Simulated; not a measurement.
# PdCoO2, a composed functional: a self-consistent calculation at fixed positions

Program: an electronic-structure code (development build), plane waves with its own PAW datasets. The cell is strained, with displaced atoms. It was generated, and needn't be a real material.

## Input

Lengths are in Å, energies in eV and positions fractional. Keys for the starting density, mixing and convergence are left out.

```yaml
crystal:
  lattice:
    - [1.436111, 2.529836, -0.013269]
    - [-1.457763, 2.542337, -0.013662]
    - [0.00804, -1.723297, 5.971456]
  atoms:
    - { symbol: Pd, position: [0.916163, 0.054573, 0.954633], spin: 1.0 }
    - { symbol: Co, position: [0.494064, 0.576684, 0.486447], spin: 3.0 }
    - { symbol: O, position: [0.141586, 0.188583, 0.328542] }
    - { symbol: O, position: [0.993903, 0.871063, 0.631998] }
kpoints:
  mp_grid: { grid: [4, 4, 2], shift: [0, 0, 0] }
magnetization:
  spin_polarized: true
scf:
  occupations: { method: gaussian, width: 0.1921 }
hamiltonian:
  pseudopotentials: { kind: paw }
  xc:
    exchange: pbe
    correlation: pbe
    exx: { coeff: 0.133, omega: 0.209 }
basis:
  ecutwfc: 420
```

## Result

The hybrid ran on the mesh above. Its free energy and density were then corrected to a 7×7×3 mesh, by adding the change that a PBE run showed between the two meshes.

- Free energy: -13230.8368 eV per cell, -3307.7092 eV per atom (its zero depends on the PAW datasets)
- Valence electrons: 47
- k-points at the start of the run: 20
- Spin: collinear
- Total spin moment of the cell: about 0.1 μB

Electrons near each atom are the smooth valence density's integral over a sphere (radii in Å: Pd 1.40, Co 1.39, O 0.95). The spheres may overlap, only waves up to 11 Å⁻¹ are summed, and the values aren't ionic charges. The spin moments are the program's own, from other spheres that don't overlap.

| Atom | Electrons | Spin moment, μB |
|---|---|---|
| Pd 1 | 17.21 | 0.09 |
| Co 2 | 18.25 | 0.03 |
| O 3 | 5.68 | -0.01 |
| O 4 | 5.87 | 0.00 |

Long-wave Fourier components of the smooth valence density, as its integral over the cell times exp(-iG·r), in electrons:

| h k l | d, Å | Re | Im |
|---|---|---|---|
| 0 0 1 | 5.962 | -6.52 | 2.33 |
| 0 0 2 | 2.981 | 19.2 | 7.70 |
| 1 1 -1 | 2.515 | 4.30 | 0.81 |
| 0 1 0 | 2.496 | 3.33 | 1.17 |
| 1 0 0 | 2.478 | 3.40 | 1.61 |
| 1 1 0 | 2.433 | 20.0 | -3.51 |
| 0 1 -1 | 2.432 | 19.6 | -12.4 |
| 1 0 -1 | 2.415 | 19.2 | 2.28 |
| 1 1 -2 | 2.216 | 12.1 | -4.18 |
| 0 1 1 | 2.192 | 11.2 | -4.04 |
| 1 0 1 | 2.180 | 10.3 | 9.09 |
| 0 1 -2 | 2.067 | -8.57 | 2.36 |
| 1 1 1 | 2.058 | -7.07 | 9.52 |
| 1 0 -2 | 2.057 | -5.35 | 3.75 |

This state isn't known to be the ground state.
